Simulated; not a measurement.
# Rh4Sr2Cd8, a composed functional: a self-consistent calculation at fixed positions

Program: an electronic-structure code (development build), plane waves with its own PAW datasets. The cell is a known structure type with other elements put in, then strained and with its atoms displaced. It was generated, and needn't be a real material.

## Input

Lengths are in Å, energies in eV and positions fractional. Keys for the starting density, mixing and convergence are left out.

```yaml
crystal:
  lattice:
    - [8.127461, -0.048936, -0.010074]
    - [-0.048936, 8.226507, 0.102565]
    - [-0.005483, 0.055819, 4.447349]
  atoms:
    - { symbol: Rh, position: [0.268546, 0.285468, 0.045583] }
    - { symbol: Rh, position: [0.212109, 0.757862, 0.533549] }
    - { symbol: Rh, position: [0.668449, 0.725511, 0.048135] }
    - { symbol: Rh, position: [0.746875, 0.197513, 0.514612] }
    - { symbol: Sr, position: [0.013889, 0.015965, 0.899004] }
    - { symbol: Sr, position: [0.488044, 0.493818, 0.500904] }
    - { symbol: Cd, position: [0.87088, 0.404384, 0.986718] }
    - { symbol: Cd, position: [0.097275, 0.331774, 0.442577] }
    - { symbol: Cd, position: [0.135421, 0.604347, 0.03574] }
    - { symbol: Cd, position: [0.932744, 0.65381, 0.46475] }
    - { symbol: Cd, position: [0.381647, 0.107205, 0.497463] }
    - { symbol: Cd, position: [0.604489, 0.176762, 0.103561] }
    - { symbol: Cd, position: [0.66814, 0.919524, 0.589006] }
    - { symbol: Cd, position: [0.368839, 0.835276, 0.034044] }
kpoints:
  mp_grid: { grid: [3, 3, 4], shift: [0.0, 0.5, 0.5] }
magnetization:
  spin_polarized: false
scf:
  occupations: { method: fermi_dirac, width: 0.095 }
  lower_state_search: "off"
hamiltonian:
  pseudopotentials: { kind: paw }
  xc: { exchange: r2scan, correlation: pbesol }
basis:
  ecutwfc: 500
```

## Result

- Free energy: -99030.6736 eV per cell, -7073.6195 eV per atom (its zero depends on the PAW datasets)
- Energy extrapolated to zero smearing: -99030.5999 eV per cell
- Valence electrons: 248
- k-points at the start of the run: 18
- Spin: not polarised

Electrons near each atom are the smooth valence density's integral over a sphere (radii in Å: Rh 1.40, Sr 1.40, Cd 1.40). The spheres may overlap, only waves up to 11 Å⁻¹ are summed, and the values aren't ionic charges.

| Atom | Electrons |
|---|---|
| Rh 1 | 16.44 |
| Rh 2 | 16.47 |
| Rh 3 | 16.21 |
| Rh 4 | 16.68 |
| Sr 5 | 8.05 |
| Sr 6 | 8.05 |
| Cd 7 | 18.82 |
| Cd 8 | 19.06 |
| Cd 9 | 19.07 |
| Cd 10 | 18.96 |
| Cd 11 | 18.90 |
| Cd 12 | 19.26 |
| Cd 13 | 19.02 |
| Cd 14 | 18.96 |

Long-wave Fourier components of the smooth valence density, as its integral over the cell times exp(-iG·r), in electrons:

| h k l | d, Å | Re | Im |
|---|---|---|---|
| 0 1 0 | 8.224 | -1.30 | -3.53 |
| 1 0 0 | 8.127 | 0.87 | -5.17 |
| 1 -1 0 | 5.816 | -56.6 | 3.67 |
| 1 1 0 | 5.747 | -41.2 | 13.2 |
| 0 0 1 | 4.446 | -2.38 | -16.6 |
| 0 2 0 | 4.112 | -45.4 | -8.44 |
| 2 0 0 | 4.064 | -23.5 | -15.3 |
| 0 1 1 | 3.953 | -28.2 | 18.4 |
| 1 0 -1 | 3.904 | 1.16 | -7.98 |
| 1 0 1 | 3.897 | -14.6 | -1.45 |
| 0 1 -1 | 3.871 | -8.23 | -7.48 |
| 1 -2 0 | 3.687 | -0.36 | 7.00 |
| 2 -1 0 | 3.660 | -15.9 | 0.96 |
| 1 2 0 | 3.652 | 10.4 | 12.9 |

This state isn't known to be the ground state.
